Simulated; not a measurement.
# As2K6, a composed functional: a self-consistent calculation at fixed positions

Program: an electronic-structure code (development build), plane waves with its own PAW datasets. The cell matches entry 1010297 of the Crystallography Open Database, at 0.971 times its volume per atom.

## Input

Lengths are in Å, energies in eV and positions fractional. Keys for the starting density, mixing and convergence are left out.

```yaml
crystal:
  lattice:
    - [5.725414, 0.0, 0.0]
    - [-2.862707, 4.958355, 0.0]
    - [0.0, 0.0, 10.121961]
  atoms:
    - { symbol: As, position: [0.3333, 0.6667, 0.25] }
    - { symbol: As, position: [0.6666, 0.3333, 0.75] }
    - { symbol: K, position: [0.0, 0.0, 0.25] }
    - { symbol: K, position: [0.0, 0.0, 0.75] }
    - { symbol: K, position: [0.3333, 0.6667, 0.583] }
    - { symbol: K, position: [0.6666, 0.3333, 0.083] }
    - { symbol: K, position: [0.3333, 0.6667, 0.917] }
    - { symbol: K, position: [0.6667, 0.3334, 0.417] }
kpoints:
  mp_grid: { grid: [4, 4, 2], shift: [0.0, 0.0, 0.0] }
magnetization:
  spin_polarized: false
scf:
  occupations: { method: fermi_dirac, width: 0.014 }
  lower_state_search: "off"
hamiltonian:
  pseudopotentials: { kind: paw }
  xc: { exchange: { rpbe: 0.33, slater: 0.67 }, correlation: pbe }
basis:
  ecutwfc: 420
```

## Result

- Free energy: -18544.2943 eV per cell, -2318.0368 eV per atom (its zero depends on the PAW datasets)
- Energy extrapolated to zero smearing: -18544.2937 eV per cell
- Valence electrons: 84
- k-points at the start of the run: 20
- Spin: not polarised

Electrons near each atom are the smooth valence density's integral over a sphere (radii in Å: As 1.40, K 1.40). The spheres may overlap, only waves up to 11 Å⁻¹ are summed, and the values aren't ionic charges.

| Atom | Electrons |
|---|---|
| As 1 | 13.86 |
| As 2 | 13.86 |
| K 3 | 7.87 |
| K 4 | 7.87 |
| K 5 | 7.84 |
| K 6 | 7.84 |
| K 7 | 7.84 |
| K 8 | 7.84 |

Long-wave Fourier components of the smooth valence density, as its integral over the cell times exp(-iG·r), in electrons:

| h k l | d, Å | Re | Im |
|---|---|---|---|
| 0 0 2 | 5.061 | -26.4 | 0.00 |
| 0 1 0 | 4.958 | -13.1 | 0.00 |
| 1 0 0 | 4.958 | -13.1 | -0.01 |
| 1 -1 0 | 4.958 | -13.1 | -0.01 |
| 0 1 1 | 4.453 | 10.4 | 0.00 |
| 0 1 -1 | 4.453 | -10.4 | 0.00 |
| 1 0 1 | 4.453 | -10.4 | -0.01 |
| 1 0 -1 | 4.453 | 10.3 | 0.00 |
| 1 -1 1 | 4.453 | 10.4 | 0.00 |
| 1 -1 -1 | 4.453 | -10.4 | 0.00 |
| 0 1 2 | 3.542 | -6.21 | 0.00 |
| 0 1 -2 | 3.542 | -6.21 | 0.00 |
| 1 0 2 | 3.542 | -6.20 | 0.01 |
| 1 0 -2 | 3.542 | -6.20 | 0.00 |

This state isn't known to be the ground state.
